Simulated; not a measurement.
# RbCrF6, PBE: a self-consistent calculation at fixed positions

Program: an electronic-structure code (development build), plane waves with its own PAW datasets. The cell is a known structure type with other elements put in, at an estimated volume. It was generated, and needn't be a real material.

## Input

Lengths are in Å, energies in eV and positions fractional. Keys for the starting density, mixing and convergence are left out.

```yaml
crystal:
  lattice:
    - [2.742194, 4.749618, 0.0]
    - [-2.742194, 4.749618, 0.0]
    - [0.0, -3.166412, 5.006018]
  atoms:
    - { symbol: Rb, position: [0.5, 0.5, 0.5] }
    - { symbol: Cr, position: [0.0, 0.0, 0.0] }
    - { symbol: F, position: [0.22, 0.63, 0.775] }
    - { symbol: F, position: [0.925, 0.22, 0.775] }
    - { symbol: F, position: [0.63, 0.925, 0.775] }
    - { symbol: F, position: [0.78, 0.37, 0.225] }
    - { symbol: F, position: [0.075, 0.78, 0.225] }
    - { symbol: F, position: [0.37, 0.075, 0.225] }
kpoints:
  mp_grid: { grid: [4, 4, 4], shift: [0.0, 0.0, 0.5] }
magnetization:
  spin_polarized: true
  magnetic_field: 4.81
scf:
  occupations: { method: fermi_dirac }
hamiltonian:
  pseudopotentials: { kind: paw }
  xc: pbe
basis:
  ecutwfc: 420
```

## Result

- Free energy: -11495.3196 eV per cell, -1436.9150 eV per atom (its zero depends on the PAW datasets)
- Energy extrapolated to zero smearing: -11495.2310 eV per cell
- Valence electrons: 65
- k-points at the start of the run: 32 (the crystal's symmetry wasn't imposed)
- Spin: collinear
- Total spin moment of the cell: about 1.0 μB

Electrons near each atom are the smooth valence density's integral over a sphere (radii in Å: Rb 1.40, Cr 1.40, F 0.96). The spheres may overlap, only waves up to 11 Å⁻¹ are summed, and the values aren't ionic charges. The spin moments are the program's own, from other spheres that don't overlap.

| Atom | Electrons | Spin moment, μB |
|---|---|---|
| Rb 1 | 7.65 | -0.02 |
| Cr 2 | 13.59 | 1.15 |
| F 3 | 6.60 | -0.05 |
| F 4 | 6.60 | -0.05 |
| F 5 | 6.60 | -0.05 |
| F 6 | 6.60 | -0.05 |
| F 7 | 6.60 | -0.05 |
| F 8 | 6.60 | -0.05 |

Long-wave Fourier components of the smooth valence density, as its integral over the cell times exp(-iG·r), in electrons:

| h k l | d, Å | Re | Im |
|---|---|---|---|
| 0 0 1 | 5.006 | 10.9 | 0.00 |
| 0 1 0 | 4.529 | 9.81 | 0.00 |
| 1 0 0 | 4.529 | 9.81 | 0.00 |
| 1 1 -1 | 4.529 | 9.81 | 0.00 |
| 0 1 -1 | 4.014 | 19.3 | 0.00 |
| 1 0 -1 | 4.014 | 19.3 | 0.00 |
| 1 1 0 | 4.014 | 19.3 | 0.00 |
| 0 1 1 | 2.945 | 11.5 | 0.00 |
| 1 0 1 | 2.945 | 11.5 | 0.00 |
| 1 1 -2 | 2.945 | 11.5 | 0.00 |
| 1 -1 0 | 2.742 | -2.18 | 0.00 |
| 1 2 -1 | 2.742 | -2.18 | 0.00 |
| 2 1 -1 | 2.742 | -2.18 | 0.00 |
| 0 1 -2 | 2.539 | 1.69 | 0.00 |

This state isn't known to be the ground state.
